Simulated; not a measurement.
# Ba6Cr2O2, LDA: a self-consistent calculation at fixed positions

Program: an electronic-structure code (development build), plane waves with its own PAW datasets. The cell is a known structure type with other elements put in, at an estimated volume. It was generated, and needn't be a real material.

## Input

Lengths are in Å, energies in eV and positions fractional. Keys for the starting density, mixing and convergence are left out.

```yaml
crystal:
  lattice:
    - [0.0, 7.42321719, 0.0]
    - [7.42321719, 0.0, 0.0]
    - [3.7116091, 3.7116091, -5.24924787]
  symmetry: { detect: false, time_reversal: true }
  atoms:
    - { symbol: Ba, position: [0.25, 0.22778, 0.5] }
    - { symbol: Ba, position: [0.75, 0.77222, 0.5] }
    - { symbol: Ba, position: [0.26133, 0.26133, 0.97734] }
    - { symbol: Ba, position: [0.23867, 0.73867, 0.02266] }
    - { symbol: Ba, position: [0.73867, 0.73867, 0.02266] }
    - { symbol: Ba, position: [0.76133, 0.26133, 0.97734] }
    - { symbol: Cr, position: [0.25, 0.7501, 0.5], spin: 3.0 }
    - { symbol: Cr, position: [0.75, 0.2499, 0.5], spin: -3.0 }
    - { symbol: O, position: [0.0, 0.0, 0.0] }
    - { symbol: O, position: [0.5, 0.5, 0.0] }
kpoints:
  mp_grid: { grid: [3, 3, 4], shift: [0.0, 0.0, 0.0] }
magnetization:
  spin_polarized: true
scf:
  occupations: { method: fermi_dirac }
  lower_state_search: standard
hamiltonian:
  pseudopotentials: { kind: paw }
  xc: lda
basis:
  ecutwfc: 420
```

## Result

- Free energy: -42434.8998 eV per cell, -4243.4900 eV per atom (its zero depends on the PAW datasets)
- Energy extrapolated to zero smearing: -42434.7333 eV per cell
- Valence electrons: 100
- k-points at the start of the run: 19
- Spin: collinear
- Total spin moment of the cell: about -9.3 μB

Electrons near each atom are the smooth valence density's integral over a sphere (radii in Å: Ba 1.40, Cr 1.40, O 0.95). The spheres may overlap, only waves up to 11 Å⁻¹ are summed, and the values aren't ionic charges. The spin moments are the program's own, from other spheres that don't overlap.

| Atom | Electrons | Spin moment, μB |
|---|---|---|
| Ba 1 | 7.45 | -0.01 |
| Ba 2 | 7.45 | -0.01 |
| Ba 3 | 7.45 | 0.00 |
| Ba 4 | 7.45 | -0.01 |
| Ba 5 | 7.45 | 0.00 |
| Ba 6 | 7.45 | -0.01 |
| Cr 7 | 12.86 | -4.27 |
| Cr 8 | 12.86 | -4.27 |
| O 9 | 5.63 | 0.00 |
| O 10 | 5.63 | 0.00 |

Long-wave Fourier components of the smooth valence density, as its integral over the cell times exp(-iG·r), in electrons:

| h k l | d, Å | Re | Im |
|---|---|---|---|
| 0 1 1 | 6.061 | 0.03 | 0.00 |
| 0 1 0 | 6.061 | -0.03 | 0.00 |
| 0 0 1 | 5.249 | 0.05 | 0.00 |
| 1 -1 0 | 5.249 | 0.19 | 0.00 |
| 1 1 1 | 5.249 | 0.18 | 0.00 |
| 1 1 2 | 3.712 | 22.0 | 0.00 |
| 1 -1 1 | 3.712 | 21.9 | 0.00 |
| 1 -1 -1 | 3.712 | 21.9 | 0.00 |
| 1 1 0 | 3.712 | 21.9 | 0.00 |
| 0 2 1 | 3.712 | 21.5 | 0.00 |
| 2 0 1 | 3.712 | 21.9 | 0.00 |
| 0 1 2 | 3.165 | 4.22 | 0.00 |
| 0 1 -1 | 3.165 | -4.22 | 0.00 |
| 1 2 2 | 3.165 | -2.03 | 0.00 |

This state isn't known to be the ground state.
